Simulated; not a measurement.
# Tl2S6O2K6, a composed functional: a self-consistent calculation at fixed positions

Program: an electronic-structure code (development build), plane waves with its own PAW datasets. The cell is a slab in vacuum. It was generated, and needn't be a real material.

## Input

Lengths are in Å, energies in eV and positions fractional. Keys for the starting density, mixing and convergence are left out.

```yaml
crystal:
  lattice:
    - [8.250236, 0.0, 0.0]
    - [-0.749424, 8.484659, 0.0]
    - [0.0, 0.0, 22.65393703]
  atoms:
    - { symbol: Tl, position: [0.420017, 0.53577, 0.54416015] }
    - { symbol: Tl, position: [0.165282, 0.169707, 0.52008862] }
    - { symbol: S, position: [0.365101, 0.738131, 0.62478928] }
    - { symbol: S, position: [0.229363, 0.98105, 0.44235664] }
    - { symbol: S, position: [0.407702, 0.249778, 0.59511715] }
    - { symbol: S, position: [0.18546, 0.468968, 0.47183735] }
    - { symbol: S, position: [0.679821, 0.611255, 0.48138606] }
    - { symbol: S, position: [0.919121, 0.103862, 0.58265691] }
    - { symbol: O, position: [0.857667, 0.4821, 0.60155458] }
    - { symbol: O, position: [0.744187, 0.235732, 0.46374288] }
    - { symbol: K, position: [0.941219, 0.724459, 0.38424038] }
    - { symbol: K, position: [0.977627, 0.226711, 0.37900675] }
    - { symbol: K, position: [0.567653, 0.966052, 0.51530291] }
    - { symbol: K, position: [0.033323, 0.752734, 0.54815896] }
    - { symbol: K, position: [0.437913, 0.68874, 0.37521072] }
    - { symbol: K, position: [0.484669, 0.254402, 0.39067328] }
kpoints:
  mp_grid: { grid: [3, 2, 1], shift: [0.5, 0.5, 0.0] }
magnetization:
  spin_polarized: false
scf:
  occupations: { method: fermi_dirac }
  lower_state_search: "off"
hamiltonian:
  pseudopotentials: { kind: paw }
  xc: { exchange: r2scan, correlation: pbe }
efield:
  axis: 3
  dipole_correction: true
basis:
  ecutwfc: 500
```

## Result

- Free energy: -38736.7469 eV per cell, -2421.0467 eV per atom (its zero depends on the PAW datasets)
- Energy extrapolated to zero smearing: -38736.3256 eV per cell
- Valence electrons: 128
- k-points at the start of the run: 3
- Spin: not polarised

Electrons near each atom are the smooth valence density's integral over a sphere (radii in Å: Tl 1.40, S 1.32, O 0.95, K 1.40). The spheres may overlap, only waves up to 11 Å⁻¹ are summed, and the values aren't ionic charges.

| Atom | Electrons |
|---|---|
| Tl 1 | 11.21 |
| Tl 2 | 11.26 |
| S 3 | 5.03 |
| S 4 | 5.31 |
| S 5 | 5.07 |
| S 6 | 5.26 |
| S 7 | 5.16 |
| S 8 | 5.01 |
| O 9 | 5.17 |
| O 10 | 5.34 |
| K 11 | 7.81 |
| K 12 | 7.83 |
| K 13 | 7.83 |
| K 14 | 7.82 |
| K 15 | 7.81 |
| K 16 | 7.83 |

Long-wave Fourier components of the smooth valence density, as its integral over the cell times exp(-iG·r), in electrons:

| h k l | d, Å | Re | Im |
|---|---|---|---|
| 0 0 1 | 22.654 | -111 | -5.97 |
| 0 0 2 | 11.327 | 68.4 | 5.54 |
| 0 1 0 | 8.485 | -6.72 | -5.43 |
| 1 0 0 | 8.218 | -3.20 | -13.3 |
| 0 1 1 | 7.946 | 3.29 | 4.30 |
| 0 1 -1 | 7.946 | 6.57 | 7.53 |
| 1 0 1 | 7.726 | 5.32 | 10.5 |
| 1 0 -1 | 7.726 | 0.22 | 13.3 |
| 0 0 3 | 7.551 | -22.5 | 2.32 |
| 0 1 2 | 6.791 | 2.21 | -3.47 |
| 0 1 -2 | 6.791 | -3.44 | -9.63 |
| 1 0 2 | 6.652 | -6.15 | -7.18 |
| 1 0 -2 | 6.652 | 2.16 | -10.3 |
| 1 -1 0 | 6.181 | 8.81 | 2.73 |

This state isn't known to be the ground state.
